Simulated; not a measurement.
# N2Y2Ge2, PBE: a self-consistent calculation at fixed positions

Program: an electronic-structure code (development build), plane waves with its own PAW datasets. The cell is a known structure type with other elements put in, at an estimated volume. It was generated, and needn't be a real material.

## Input

Lengths are in Å, energies in eV and positions fractional. Keys for the starting density, mixing and convergence are left out.

```yaml
crystal:
  lattice:
    - [-2.086046, 3.462256, 3.621607]
    - [4.172091, 0.0, 0.0]
    - [2.086046, 3.462256, -3.621607]
  atoms:
    - { symbol: "N", position: [0.0357, 0.314, 0.4077] }
    - { symbol: "N", position: [0.5923, 0.314, 0.9643] }
    - { symbol: "Y", position: [0.186, 0.686, 0.814] }
    - { symbol: "Y", position: [0.625, 0.625, 0.375] }
    - { symbol: Ge, position: [0.19, 0.984, 0.222] }
    - { symbol: Ge, position: [0.778, 0.984, 0.81] }
kpoints:
  mp_grid: { grid: [4, 5, 4], shift: [0.0, 0.5, 0.0] }
magnetization:
  spin_polarized: false
scf:
  occupations: { method: cold, width: 0.1557 }
  lower_state_search: "off"
hamiltonian:
  pseudopotentials: { kind: paw }
  xc: pbe
basis:
  ecutwfc: 420
```

## Result

- Free energy: -17054.6431 eV per cell, -2842.4405 eV per atom (its zero depends on the PAW datasets)
- Energy extrapolated to zero smearing: -17054.6405 eV per cell
- Valence electrons: 60
- k-points at the start of the run: 27
- Spin: not polarised

Electrons near each atom are the smooth valence density's integral over a sphere (radii in Å: N 1.02, Y 1.40, Ge 1.40). The spheres may overlap, only waves up to 11 Å⁻¹ are summed, and the values aren't ionic charges.

| Atom | Electrons |
|---|---|
| N 1 | 4.44 |
| N 2 | 4.44 |
| Y 3 | 8.90 |
| Y 4 | 8.84 |
| Ge 5 | 12.93 |
| Ge 6 | 12.93 |

Long-wave Fourier components of the smooth valence density, as its integral over the cell times exp(-iG·r), in electrons:

| h k l | d, Å | Re | Im |
|---|---|---|---|
| 0 0 1 | 5.005 | 4.56 | -0.36 |
| 1 0 0 | 5.005 | 4.56 | 0.36 |
| 1 0 -1 | 3.622 | 11.1 | -1.07 |
| 0 1 0 | 3.615 | 11.2 | 5.34 |
| 1 -1 -1 | 3.615 | 11.2 | 5.34 |
| 1 -1 0 | 3.574 | 4.32 | 0.00 |
| 0 1 1 | 3.574 | 4.32 | 0.00 |
| 1 0 1 | 3.462 | -12.5 | 0.00 |
| 0 1 -1 | 2.544 | 8.30 | -1.01 |
| 1 1 0 | 2.544 | 8.30 | -1.01 |
| 1 -1 -2 | 2.544 | 8.30 | -1.00 |
| 2 -1 -1 | 2.544 | 8.30 | -1.00 |
| 0 0 2 | 2.503 | -13.6 | 13.8 |
| 2 0 0 | 2.503 | -13.6 | -13.8 |

This state isn't known to be the ground state.
